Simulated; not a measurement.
# GeGa4H8, PBE: a self-consistent calculation at fixed positions

Program: an electronic-structure code (development build), plane waves with its own PAW datasets. The cell is a known structure type with other elements put in, at an estimated volume. It was generated, and needn't be a real material.

## Input

Lengths are in Å, energies in eV and positions fractional. Keys for the starting density, mixing and convergence are left out.

```yaml
crystal:
  lattice:
    - [0.0, 2.918967, 0.0]
    - [5.9103, -1.459483, 0.0]
    - [-0.657404, 1.459483, -7.485221]
  atoms:
    - { symbol: Ge, position: [0.0, 0.0, 0.0] }
    - { symbol: Ga, position: [0.7576, 0.1556, 0.6404] }
    - { symbol: Ga, position: [0.2424, 0.8444, 0.3596] }
    - { symbol: Ga, position: [0.4621, 0.6433, 0.7191] }
    - { symbol: Ga, position: [0.5379, 0.3567, 0.2809] }
    - { symbol: H, position: [0.1627, 0.1071, 0.7817] }
    - { symbol: H, position: [0.8373, 0.8929, 0.2183] }
    - { symbol: H, position: [0.6446, 0.8274, 0.5382] }
    - { symbol: H, position: [0.3554, 0.1726, 0.4618] }
    - { symbol: H, position: [0.4403, 0.8068, 0.9262] }
    - { symbol: H, position: [0.5597, 0.1932, 0.0738] }
    - { symbol: H, position: [0.8912, 0.476, 0.6936] }
    - { symbol: H, position: [0.1088, 0.524, 0.3064] }
kpoints:
  mp_grid: { grid: [6, 3, 3], shift: [0.0, 0.0, 0.5] }
magnetization:
  spin_polarized: false
scf:
  occupations: { method: fermi_dirac }
  lower_state_search: "off"
hamiltonian:
  pseudopotentials: { kind: paw }
  xc: pbe
basis:
  ecutwfc: 420
```

## Result

- Free energy: -19546.8738 eV per cell, -1503.6057 eV per atom (its zero depends on the PAW datasets)
- Energy extrapolated to zero smearing: -19546.8357 eV per cell
- Valence electrons: 74
- k-points at the start of the run: 28
- Spin: not polarised

Electrons near each atom are the smooth valence density's integral over a sphere (radii in Å: Ge 1.40, Ga 1.40, H 0.66). The spheres may overlap, only waves up to 11 Å⁻¹ are summed, and the values aren't ionic charges.

| Atom | Electrons |
|---|---|
| Ge 1 | 13.08 |
| Ga 2 | 12.16 |
| Ga 3 | 12.16 |
| Ga 4 | 12.21 |
| Ga 5 | 12.21 |
| H 6 | 0.69 |
| H 7 | 0.69 |
| H 8 | 0.66 |
| H 9 | 0.66 |
| H 10 | 0.67 |
| H 11 | 0.67 |
| H 12 | 0.70 |
| H 13 | 0.70 |

Long-wave Fourier components of the smooth valence density, as its integral over the cell times exp(-iG·r), in electrons:

| h k l | d, Å | Re | Im |
|---|---|---|---|
| 0 0 1 | 7.485 | -7.46 | 0.00 |
| 0 1 0 | 5.888 | 12.1 | 0.00 |
| 0 1 -1 | 4.838 | 9.89 | 0.00 |
| 0 1 1 | 4.443 | 4.48 | 0.00 |
| 0 0 2 | 3.743 | -12.1 | 0.00 |
| 0 1 -2 | 3.292 | 30.2 | 0.00 |
| 0 1 2 | 3.040 | 9.43 | 0.00 |
| 0 2 0 | 2.944 | -1.54 | 0.00 |
| 0 2 -1 | 2.825 | -15.9 | 0.00 |
| 1 0 0 | 2.795 | -7.13 | 0.00 |
| 1 -1 1 | 2.795 | -7.13 | 0.00 |
| 1 0 1 | 2.773 | 2.40 | 0.00 |
| 1 -1 0 | 2.773 | 2.40 | 0.00 |
| 0 2 1 | 2.661 | 41.8 | 0.00 |

This state isn't known to be the ground state.
